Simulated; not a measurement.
# K2Au4, a composed functional: a self-consistent calculation at fixed positions

Program: an electronic-structure code (development build), plane waves with its own PAW datasets. The cell is a known structure type with other elements put in, then strained and with its atoms displaced. It was generated, and needn't be a real material.

## Input

Lengths are in Å, energies in eV and positions fractional. Keys for the starting density, mixing and convergence are left out.

```yaml
crystal:
  lattice:
    - [-0.019618, 4.341082, 4.255277]
    - [4.257631, 0.040022, 4.195637]
    - [4.297004, 4.320815, 0.000649]
  atoms:
    - { symbol: K, position: [0.999586, 0.973254, 0.99157] }
    - { symbol: K, position: [0.260553, 0.241546, 0.240073] }
    - { symbol: Au, position: [0.624623, 0.65446, 0.631746] }
    - { symbol: Au, position: [0.15585, 0.590319, 0.633198] }
    - { symbol: Au, position: [0.633218, 0.637555, 0.103258] }
    - { symbol: Au, position: [0.628696, 0.15451, 0.58728] }
kpoints:
  mp_grid: { grid: [2, 2, 2], shift: [0, 0, 0] }
magnetization:
  spin_polarized: false
scf:
  occupations: { method: fermi_dirac }
hamiltonian:
  pseudopotentials: { kind: paw }
  xc:
    exchange: pbe
    correlation: pbe
    exx: { coeff: 0.41, omega: 0.283 }
basis:
  ecutwfc: 420
```

## Result

The hybrid ran on the mesh above. Its free energy and density were then corrected to a 4×4×4 mesh, by adding the change that a PBE run showed between the two meshes.

- Free energy: -55695.7642 eV per cell, -9282.6274 eV per atom (its zero depends on the PAW datasets)
- Valence electrons: 94
- k-points at the start of the run: 8
- Spin: not polarised

Electrons near each atom are the smooth valence density's integral over a sphere (radii in Å: K 1.40, Au 1.40). The spheres may overlap, only waves up to 11 Å⁻¹ are summed, and the values aren't ionic charges.

| Atom | Electrons |
|---|---|
| K 1 | 7.85 |
| K 2 | 7.85 |
| Au 3 | 17.75 |
| Au 4 | 17.76 |
| Au 5 | 17.75 |
| Au 6 | 17.76 |

Long-wave Fourier components of the smooth valence density, as its integral over the cell times exp(-iG·r), in electrons:

| h k l | d, Å | Re | Im |
|---|---|---|---|
| 1 0 0 | 4.974 | -17.5 | 14.3 |
| 1 1 1 | 4.943 | -13.7 | -16.8 |
| 0 0 1 | 4.942 | -14.8 | 15.6 |
| 0 1 0 | 4.881 | -16.3 | 14.7 |
| 1 0 1 | 4.311 | 4.97 | 0.23 |
| 0 1 1 | 4.287 | -2.66 | 1.18 |
| 1 1 0 | 4.224 | -2.02 | 1.20 |
| 1 1 2 | 3.047 | 10.0 | 5.59 |
| 2 1 1 | 3.039 | 10.6 | 5.79 |
| 1 -1 0 | 3.032 | 11.0 | 3.96 |
| 1 0 -1 | 3.030 | 10.0 | 0.46 |
| 0 1 -1 | 2.996 | 10.8 | 9.30 |
| 1 2 1 | 2.988 | 10.5 | 10.3 |
| 2 1 2 | 2.603 | 13.6 | -22.2 |

This state isn't known to be the ground state.
